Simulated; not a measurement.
# I3Sr6N3, r2SCAN: a self-consistent calculation at fixed positions

Program: an electronic-structure code (development build), plane waves with its own PAW datasets. The cell is a slab in vacuum. It was generated, and needn't be a real material.

## Input

Lengths are in Å, energies in eV and positions fractional. Keys for the starting density, mixing and convergence are left out.

```yaml
crystal:
  lattice:
    - [4.008413, 0.0, 0.0]
    - [-0.093588, -8.005577, 0.0]
    - [0.0, 0.0, 21.748387]
  atoms:
    - { symbol: I, position: [0.651414, 0.902452, 0.107722] }
    - { symbol: I, position: [0.067585, 0.801964, 0.275307] }
    - { symbol: I, position: [0.610888, 0.675343, 0.416891] }
    - { symbol: Sr, position: [0.092499, 0.609524, 0.035113] }
    - { symbol: Sr, position: [0.609941, 0.486775, 0.183228] }
    - { symbol: Sr, position: [0.074544, 0.395341, 0.327731] }
    - { symbol: Sr, position: [0.580534, 0.319925, 0.049658] }
    - { symbol: Sr, position: [0.087125, 0.151314, 0.209313] }
    - { symbol: Sr, position: [0.697969, 0.99121, 0.37276] }
    - { symbol: "N", position: [0.187434, 0.381611, 0.110971] }
    - { symbol: "N", position: [0.568073, 0.299614, 0.274642] }
    - { symbol: "N", position: [0.061498, 0.122399, 0.423345] }
kpoints:
  mp_grid: { grid: [5, 3, 1], shift: [0.5, 0.5, 0.0] }
magnetization:
  spin_polarized: false
scf:
  occupations: { method: fermi_dirac, width: 0.0191 }
  lower_state_search: "off"
hamiltonian:
  pseudopotentials: { kind: paw }
  xc: r2scan
basis:
  ecutwfc: 500
```

## Result

- Free energy: -45074.1480 eV per cell, -3756.1790 eV per atom (its zero depends on the PAW datasets)
- Energy extrapolated to zero smearing: -45074.1389 eV per cell
- Valence electrons: 126
- k-points at the start of the run: 8
- Spin: not polarised

Electrons near each atom are the smooth valence density's integral over a sphere (radii in Å: I 1.40, Sr 1.40, N 1.02). The spheres may overlap, only waves up to 11 Å⁻¹ are summed, and the values aren't ionic charges.

| Atom | Electrons |
|---|---|
| I 1 | 15.16 |
| I 2 | 15.21 |
| I 3 | 15.22 |
| Sr 4 | 8.11 |
| Sr 5 | 8.15 |
| Sr 6 | 8.12 |
| Sr 7 | 8.33 |
| Sr 8 | 8.08 |
| Sr 9 | 8.33 |
| N 10 | 4.82 |
| N 11 | 4.71 |
| N 12 | 4.44 |

Long-wave Fourier components of the smooth valence density, as its integral over the cell times exp(-iG·r), in electrons:

| h k l | d, Å | Re | Im |
|---|---|---|---|
| 0 0 1 | 21.748 | 8.17 | -85.2 |
| 0 0 2 | 10.874 | -8.55 | 0.12 |
| 0 1 0 | 8.006 | -3.21 | 11.5 |
| 0 1 1 | 7.513 | 0.47 | -10.0 |
| 0 1 -1 | 7.513 | -11.3 | -6.40 |
| 0 0 3 | 7.250 | 11.5 | -28.3 |
| 0 1 2 | 6.447 | -15.4 | 5.30 |
| 0 1 -2 | 6.447 | 2.42 | 4.17 |
| 0 0 4 | 5.437 | -10.8 | -8.69 |
| 0 1 3 | 5.374 | 3.77 | 2.58 |
| 0 1 -3 | 5.374 | -14.2 | 3.10 |
| 0 1 4 | 4.498 | -10.2 | -2.63 |
| 0 1 -4 | 4.498 | -7.27 | -3.60 |
| 0 0 5 | 4.350 | 0.01 | -18.3 |

This state isn't known to be the ground state.
